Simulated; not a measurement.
# BaMo, PBE: a self-consistent calculation at fixed positions

Program: an electronic-structure code (development build), plane waves with its own PAW datasets. The system is an isolated atom, molecule or cluster in a periodic box.

## Input

Lengths are in Å, energies in eV and positions fractional. Keys for the starting density, mixing and convergence are left out.

```yaml
crystal:
  lattice:
    - [11.105522, 0.0, 0.0]
    - [0.0, 8.632311, 0.0]
    - [0.0, 0.0, 9.118593]
  atoms:
    - { symbol: Ba, position: [0.492393, 0.846678, 0.844346] }
    - { symbol: Mo, position: [0.730574, 0.11874, 0.666478] }
kpoints:
  mp_grid: { grid: [1, 1, 1], shift: [0.0, 0.0, 0.0] }
magnetization:
  spin_polarized: false
scf:
  occupations: { method: fermi_dirac }
  lower_state_search: "off"
hamiltonian:
  pseudopotentials: { kind: paw }
  xc: pbe
basis:
  ecutwfc: 420
```

## Result

- Free energy: -10895.4060 eV per cell, -5447.7030 eV per atom (its zero depends on the PAW datasets)
- Energy extrapolated to zero smearing: -10895.0134 eV per cell
- Valence electrons: 24
- k-points at the start of the run: 1
- Spin: not polarised

Electrons near each atom are the smooth valence density's integral over a sphere (radii in Å: Ba 1.40, Mo 1.40). The spheres may overlap, only waves up to 11 Å⁻¹ are summed, and the values aren't ionic charges.

| Atom | Electrons |
|---|---|
| Ba 1 | 7.27 |
| Mo 2 | 12.15 |

Long-wave Fourier components of the smooth valence density, as its integral over the cell times exp(-iG·r), in electrons:

| h k l | d, Å | Re | Im |
|---|---|---|---|
| 1 0 0 | 11.105 | -10.4 | 13.1 |
| 0 0 1 | 9.119 | -1.94 | 18.3 |
| 0 1 0 | 8.632 | 14.3 | -2.15 |
| 1 0 1 | 7.047 | -13.9 | -14.1 |
| 1 0 -1 | 7.047 | 7.09 | 1.38 |
| 1 1 0 | 6.816 | 3.03 | 3.94 |
| 1 -1 0 | 6.816 | -14.0 | 13.9 |
| 0 1 1 | 6.269 | 0.03 | 18.5 |
| 0 1 -1 | 6.269 | -4.32 | -3.90 |
| 2 0 0 | 5.553 | -4.44 | -2.35 |
| 1 1 1 | 5.459 | -8.72 | -5.06 |
| 1 1 -1 | 5.459 | -1.55 | -10.4 |
| 1 -1 1 | 5.459 | -8.74 | -11.7 |
| 1 -1 -1 | 5.459 | 12.9 | 10.2 |

This state isn't known to be the ground state.
